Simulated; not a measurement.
# P2Ag2Sr2, r2SCAN: a self-consistent calculation at fixed positions

Program: an electronic-structure code (development build), plane waves with its own PAW datasets. The cell is a crystal's, with a point defect. It was generated, and needn't be a real material.

## Input

Lengths are in Å, energies in eV and positions fractional. Keys for the starting density, mixing and convergence are left out.

```yaml
crystal:
  lattice:
    - [4.378338, 0.023758, -0.028598]
    - [-2.168594, 3.746452, -0.06524]
    - [-0.053382, -0.17144, 8.017962]
  atoms:
    - { symbol: P, position: [0.353917, 0.652776, 0.230083] }
    - { symbol: Ag, position: [0.621496, 0.31762, 0.765121] }
    - { symbol: Sr, position: [0.050577, 0.019393, 0.000672] }
    - { symbol: Sr, position: [0.034797, 0.994744, 0.526552] }
    - { symbol: P, position: [0.300425, 0.606448, 0.731473] }
    - { symbol: Ag, position: [0.649033, 0.330899, 0.228223] }
kpoints:
  mp_grid: { grid: [5, 5, 3], shift: [0.0, 0.0, 0.0] }
magnetization:
  spin_polarized: false
scf:
  occupations: { method: fermi_dirac }
  lower_state_search: "off"
hamiltonian:
  pseudopotentials: { kind: paw }
  xc: r2scan
basis:
  ecutwfc: 500
```

## Result

- Free energy: -23840.3011 eV per cell, -3973.3835 eV per atom (its zero depends on the PAW datasets)
- Energy extrapolated to zero smearing: -23840.2901 eV per cell
- Valence electrons: 68
- k-points at the start of the run: 38
- Spin: not polarised

Electrons near each atom are the smooth valence density's integral over a sphere (radii in Å: P 1.39, Ag 1.40, Sr 1.40). The spheres may overlap, only waves up to 11 Å⁻¹ are summed, and the values aren't ionic charges.

| Atom | Electrons |
|---|---|
| P 1 | 4.64 |
| Ag 2 | 18.33 |
| Sr 3 | 8.13 |
| Sr 4 | 8.10 |
| P 5 | 4.73 |
| Ag 6 | 18.30 |

Long-wave Fourier components of the smooth valence density, as the integral over the cell of the density times exp(-iG·r), in electrons:

| h k l | d, Å | Re | Im |
|---|---|---|---|
| 0 0 1 | 8.012 | 4.30 | 1.46 |
| 0 0 2 | 4.006 | -22.8 | -4.74 |
| 1 0 0 | 3.800 | -10.4 | 13.7 |
| 1 -1 0 | 3.765 | -1.21 | -24.1 |
| 0 1 0 | 3.756 | -5.17 | -22.3 |
| 1 0 -1 | 3.477 | -4.39 | 2.20 |
| 0 1 -1 | 3.457 | -2.38 | -4.98 |
| 1 -1 1 | 3.421 | -0.30 | -0.83 |
| 1 -1 -1 | 3.394 | -1.80 | -4.50 |
| 1 0 1 | 3.391 | -0.11 | 1.65 |
| 0 1 1 | 3.346 | -0.34 | -2.22 |
| 1 0 -2 | 2.803 | 24.6 | -16.3 |
| 0 1 -2 | 2.800 | 20.9 | 18.6 |
| 1 -1 2 | 2.758 | 16.9 | 16.5 |

This state isn't known to be the ground state.
